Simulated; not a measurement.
# AgSbAu, PBE: a self-consistent calculation at fixed positions

Program: an electronic-structure code (development build), plane waves with its own PAW datasets. The cell is a known structure type with other elements put in, then strained and with its atoms displaced. It was generated, and needn't be a real material.

## Input

Lengths are in Å, energies in eV and positions fractional. Keys for the starting density, mixing and convergence are left out.

```yaml
crystal:
  lattice:
    - [0.151932, 2.940974, 2.871585]
    - [3.255337, -0.046974, 3.070492]
    - [3.215072, 3.099615, -0.006709]
  atoms:
    - { symbol: Ag, position: [0.527291, 0.522287, 0.465931] }
    - { symbol: Sb, position: [0.016569, 0.028985, 0.953866] }
    - { symbol: Au, position: [0.204184, 0.283754, 0.202203] }
kpoints:
  mp_grid: { grid: [5, 5, 5], shift: [0.5, 0.0, 0.0] }
magnetization:
  spin_polarized: false
scf:
  occupations: { method: cold, width: 0.0977 }
  lower_state_search: "off"
hamiltonian:
  pseudopotentials: { kind: paw }
  xc: pbe
basis:
  ecutwfc: 420
```

## Result

- Free energy: -27222.4842 eV per cell, -9074.1614 eV per atom (its zero depends on the PAW datasets)
- Energy extrapolated to zero smearing: -27222.4843 eV per cell
- Valence electrons: 53
- k-points at the start of the run: 63
- Spin: not polarised

Electrons near each atom are the smooth valence density's integral over a sphere (radii in Å: Ag 1.40, Sb 1.40, Au 1.40). The spheres may overlap, only waves up to 11 Å⁻¹ are summed, and the values aren't ionic charges.

| Atom | Electrons |
|---|---|
| Ag 1 | 18.48 |
| Sb 2 | 13.31 |
| Au 3 | 18.40 |

Long-wave Fourier components of the smooth valence density, as its integral over the cell times exp(-iG·r), in electrons:

| h k l | d, Å | Re | Im |
|---|---|---|---|
| 0 1 0 | 3.641 | -6.91 | -13.1 |
| 0 0 1 | 3.575 | -0.16 | -12.9 |
| 1 1 1 | 3.556 | -8.86 | 13.8 |
| 1 0 0 | 3.332 | -0.19 | -10.9 |
| 0 1 1 | 3.153 | 10.0 | 0.89 |
| 1 0 1 | 3.037 | 11.7 | -4.39 |
| 1 1 0 | 2.965 | 8.80 | -7.21 |
| 1 2 1 | 2.233 | 24.1 | -2.05 |
| 1 1 2 | 2.231 | 22.4 | 8.27 |
| 0 1 -1 | 2.200 | 21.8 | -10.2 |
| 1 -1 0 | 2.145 | 22.4 | 3.94 |
| 1 0 -1 | 2.093 | 21.5 | -5.82 |
| 2 1 1 | 2.051 | 20.1 | 1.60 |
| 1 2 2 | 1.927 | 0.56 | -5.04 |

This state isn't known to be the ground state.
